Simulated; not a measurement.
# Pb2Li2K2, a composed functional: a self-consistent calculation at fixed positions

Program: an electronic-structure code (development build), plane waves with its own PAW datasets. The cell is a known structure type with other elements put in, then strained and with its atoms displaced. It was generated, and needn't be a real material.

## Input

Lengths are in Å, energies in eV and positions fractional. Keys for the starting density, mixing and convergence are left out.

```yaml
crystal:
  lattice:
    - [4.819747, -0.023715, -0.050086]
    - [-0.023715, 4.684793, 0.034098]
    - [-0.079874, 0.054378, 7.478583]
  atoms:
    - { symbol: Pb, position: [0.25037, 0.213379, 0.162715] }
    - { symbol: Pb, position: [0.770675, 0.679269, 0.832245] }
    - { symbol: Li, position: [0.721101, 0.247948, 0.970857] }
    - { symbol: Li, position: [0.261921, 0.795388, 0.035615] }
    - { symbol: K, position: [0.21795, 0.223104, 0.681417] }
    - { symbol: K, position: [0.722405, 0.786317, 0.295288] }
kpoints:
  mp_grid: { grid: [4, 4, 3], shift: [0.0, 0.0, 0.0] }
magnetization:
  spin_polarized: false
scf:
  occupations: { method: tetrahedron }
  lower_state_search: "off"
hamiltonian:
  pseudopotentials: { kind: paw }
  xc: { exchange: r2scan, correlation: pbe }
basis:
  ecutwfc: 500
```

## Result

- Free energy: -27332.6018 eV per cell, -4555.4336 eV per atom (its zero depends on the PAW datasets)
- Valence electrons: 52
- k-points at the start of the run: 26
- Spin: not polarised

Electrons near each atom are the smooth valence density's integral over a sphere (radii in Å: Pb 1.40, Li 1.40, K 1.40). The spheres may overlap, only waves up to 11 Å⁻¹ are summed, and the values aren't ionic charges.

| Atom | Electrons |
|---|---|
| Pb 1 | 12.17 |
| Pb 2 | 12.13 |
| Li 3 | 3.11 |
| Li 4 | 3.18 |
| K 5 | 7.87 |
| K 6 | 7.89 |

Long-wave Fourier components of the smooth valence density, as its integral over the cell times exp(-iG·r), in electrons:

| h k l | d, Å | Re | Im |
|---|---|---|---|
| 0 0 1 | 7.477 | 12.6 | -0.33 |
| 1 0 0 | 4.819 | 0.98 | -0.10 |
| 0 1 0 | 4.684 | 1.17 | -0.97 |
| 1 0 -1 | 4.090 | 5.99 | -2.74 |
| 1 0 1 | 4.012 | -6.31 | 3.74 |
| 0 1 1 | 3.995 | -4.31 | -5.82 |
| 0 1 -1 | 3.944 | 2.19 | 6.06 |
| 0 0 2 | 3.738 | -13.9 | -1.74 |
| 1 -1 0 | 3.375 | 22.0 | -4.95 |
| 1 1 0 | 3.343 | -22.9 | -6.47 |
| 1 -1 -1 | 3.106 | -3.93 | -3.84 |
| 1 1 -1 | 3.056 | -2.80 | -2.27 |
| 1 -1 1 | 3.048 | 3.77 | -4.91 |
| 1 1 1 | 3.047 | 1.83 | -1.12 |

This state isn't known to be the ground state.
